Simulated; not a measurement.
# Nb5Sr2O9, PBE: a self-consistent calculation at fixed positions

Program: an electronic-structure code (development build), plane waves with its own PAW datasets. The cell is strained, with displaced atoms. It was generated, and needn't be a real material.

## Input

Lengths are in Å, energies in eV and positions fractional. Keys for the starting density, mixing and convergence are left out.

```yaml
crystal:
  lattice:
    - [4.101405, 0.007991, -0.004127]
    - [0.007991, 4.142527, -0.060431]
    - [-0.012005, -0.175768, 12.064352]
  atoms:
    - { symbol: Nb, position: [0.001664, 0.515787, 0.496568] }
    - { symbol: Nb, position: [0.489187, 0.99422, 0.501524] }
    - { symbol: Nb, position: [0.50937, 0.485973, 0.336718] }
    - { symbol: Nb, position: [0.503197, 0.504981, 0.67734] }
    - { symbol: Nb, position: [0.500473, 0.519816, 0.994295] }
    - { symbol: Sr, position: [0.997779, 0.994531, 0.165519] }
    - { symbol: Sr, position: [0.990322, 0.011197, 0.827717] }
    - { symbol: O, position: [0.001382, 0.991147, 0.506592] }
    - { symbol: O, position: [0.991816, 0.514609, 0.321684] }
    - { symbol: O, position: [0.491053, 0.988772, 0.321054] }
    - { symbol: O, position: [0.981386, 0.513665, 0.676414] }
    - { symbol: O, position: [0.505004, 0.021888, 0.675958] }
    - { symbol: O, position: [0.506715, 0.495, 0.16198] }
    - { symbol: O, position: [0.520957, 0.50048, 0.840458] }
    - { symbol: O, position: [0.011166, 0.509385, 0.99623] }
    - { symbol: O, position: [0.487231, 0.008522, 0.001547] }
kpoints:
  mp_grid: { grid: [5, 4, 2], shift: [0.5, 0.5, 0.5] }
magnetization:
  spin_polarized: false
scf:
  occupations: { method: fermi_dirac }
  lower_state_search: "off"
hamiltonian:
  pseudopotentials: { kind: paw }
  xc: pbe
basis:
  ecutwfc: 420
```

## Result

- Free energy: -34974.3225 eV per cell, -2185.8952 eV per atom (its zero depends on the PAW datasets)
- Energy extrapolated to zero smearing: -34974.2600 eV per cell
- Valence electrons: 139
- k-points at the start of the run: 20
- Spin: not polarised

Electrons near each atom are the smooth valence density's integral over a sphere (radii in Å: Nb 1.40, Sr 1.40, O 0.95). The spheres may overlap, only waves up to 11 Å⁻¹ are summed, and the values aren't ionic charges.

| Atom | Electrons |
|---|---|
| Nb 1 | 11.87 |
| Nb 2 | 11.86 |
| Nb 3 | 11.85 |
| Nb 4 | 12.01 |
| Nb 5 | 12.07 |
| Sr 6 | 7.98 |
| Sr 7 | 8.01 |
| O 8 | 5.87 |
| O 9 | 5.78 |
| O 10 | 5.75 |
| O 11 | 5.78 |
| O 12 | 5.78 |
| O 13 | 5.71 |
| O 14 | 5.85 |
| O 15 | 5.72 |
| O 16 | 5.71 |

Long-wave Fourier components of the smooth valence density, as its integral over the cell times exp(-iG·r), in electrons:

| h k l | d, Å | Re | Im |
|---|---|---|---|
| 0 0 1 | 12.060 | -13.4 | 1.17 |
| 0 0 2 | 6.030 | 10.9 | 1.18 |
| 0 1 0 | 4.141 | -19.6 | 2.35 |
| 1 0 0 | 4.101 | -19.6 | 1.31 |
| 0 0 3 | 4.020 | 10.9 | -0.98 |
| 0 1 -1 | 3.952 | -4.96 | -0.26 |
| 1 0 -1 | 3.885 | -3.47 | 0.37 |
| 0 1 1 | 3.882 | -4.05 | -0.80 |
| 1 0 1 | 3.881 | -5.58 | -0.35 |
| 0 1 -2 | 3.461 | 3.58 | 5.11 |
| 1 0 -2 | 3.394 | 4.02 | -1.65 |
| 1 0 2 | 3.388 | 3.43 | -3.69 |
| 0 1 2 | 3.368 | 3.98 | -0.44 |
| 0 0 4 | 3.015 | 14.1 | 1.70 |

This state isn't known to be the ground state.
